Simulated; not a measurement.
# Zn4Sr2Sb4, PBE: a self-consistent calculation at fixed positions

Program: an electronic-structure code (development build), plane waves with its own PAW datasets. The cell is strained, with displaced atoms. It was generated, and needn't be a real material.

## Input

Lengths are in Å, energies in eV and positions fractional. Keys for the starting density, mixing and convergence are left out.

```yaml
crystal:
  lattice:
    - [6.812645, 3.818987, -0.109124]
    - [-2.262885, 3.805135, -0.02014]
    - [-0.076289, -0.083922, 7.780934]
  atoms:
    - { symbol: Zn, position: [0.173057, 0.477217, 0.623304] }
    - { symbol: Zn, position: [0.659955, 0.984392, 0.634536] }
    - { symbol: Zn, position: [0.325248, 0.036063, 0.375387] }
    - { symbol: Zn, position: [0.823699, 0.529802, 0.369938] }
    - { symbol: Sr, position: [0.012419, 0.006538, 0.99802] }
    - { symbol: Sr, position: [0.504079, 0.521798, 0.008642] }
    - { symbol: Sb, position: [0.176711, 0.51762, 0.28389] }
    - { symbol: Sb, position: [0.644588, 0.001016, 0.263673] }
    - { symbol: Sb, position: [0.332182, 0.015982, 0.731811] }
    - { symbol: Sb, position: [0.829368, 0.501966, 0.750122] }
kpoints:
  mp_grid: { grid: [3, 4, 3], shift: [0.0, 0.5, 0.0] }
magnetization:
  spin_polarized: false
scf:
  occupations: { method: fermi_dirac }
  lower_state_search: "off"
hamiltonian:
  pseudopotentials: { kind: paw }
  xc: pbe
basis:
  ecutwfc: 420
```

## Result

- Free energy: -46306.9017 eV per cell, -4630.6902 eV per atom (its zero depends on the PAW datasets)
- Energy extrapolated to zero smearing: -46306.8943 eV per cell
- Valence electrons: 128
- k-points at the start of the run: 18
- Spin: not polarised

Electrons near each atom are the smooth valence density's integral over a sphere (radii in Å: Zn 1.40, Sr 1.40, Sb 1.40). The spheres may overlap, only waves up to 11 Å⁻¹ are summed, and the values aren't ionic charges.

| Atom | Electrons |
|---|---|
| Zn 1 | 11.22 |
| Zn 2 | 11.15 |
| Zn 3 | 11.31 |
| Zn 4 | 11.07 |
| Sr 5 | 8.03 |
| Sr 6 | 8.07 |
| Sb 7 | 13.32 |
| Sb 8 | 13.26 |
| Sb 9 | 13.29 |
| Sb 10 | 13.23 |

Long-wave Fourier components of the smooth valence density, as its integral over the cell times exp(-iG·r), in electrons:

| h k l | d, Å | Re | Im |
|---|---|---|---|
| 1 0 0 | 7.805 | -3.48 | -2.19 |
| 0 0 1 | 7.778 | -19.6 | 0.09 |
| 1 0 -1 | 5.588 | 1.76 | 1.62 |
| 1 0 1 | 5.434 | -0.56 | 5.10 |
| 0 1 0 | 4.426 | 0.03 | -0.02 |
| 2 0 0 | 3.903 | -29.4 | -3.10 |
| 1 -1 0 | 3.893 | -22.4 | -2.35 |
| 0 0 2 | 3.889 | -31.3 | 3.41 |
| 0 1 -1 | 3.862 | -1.69 | 0.31 |
| 0 1 1 | 3.831 | 2.51 | 1.88 |
| 1 1 0 | 3.808 | -32.9 | -0.84 |
| 2 0 -1 | 3.528 | 39.5 | 2.22 |
| 1 0 -2 | 3.521 | 2.51 | -5.02 |
| 1 -1 -1 | 3.489 | 11.5 | -1.06 |

This state isn't known to be the ground state.
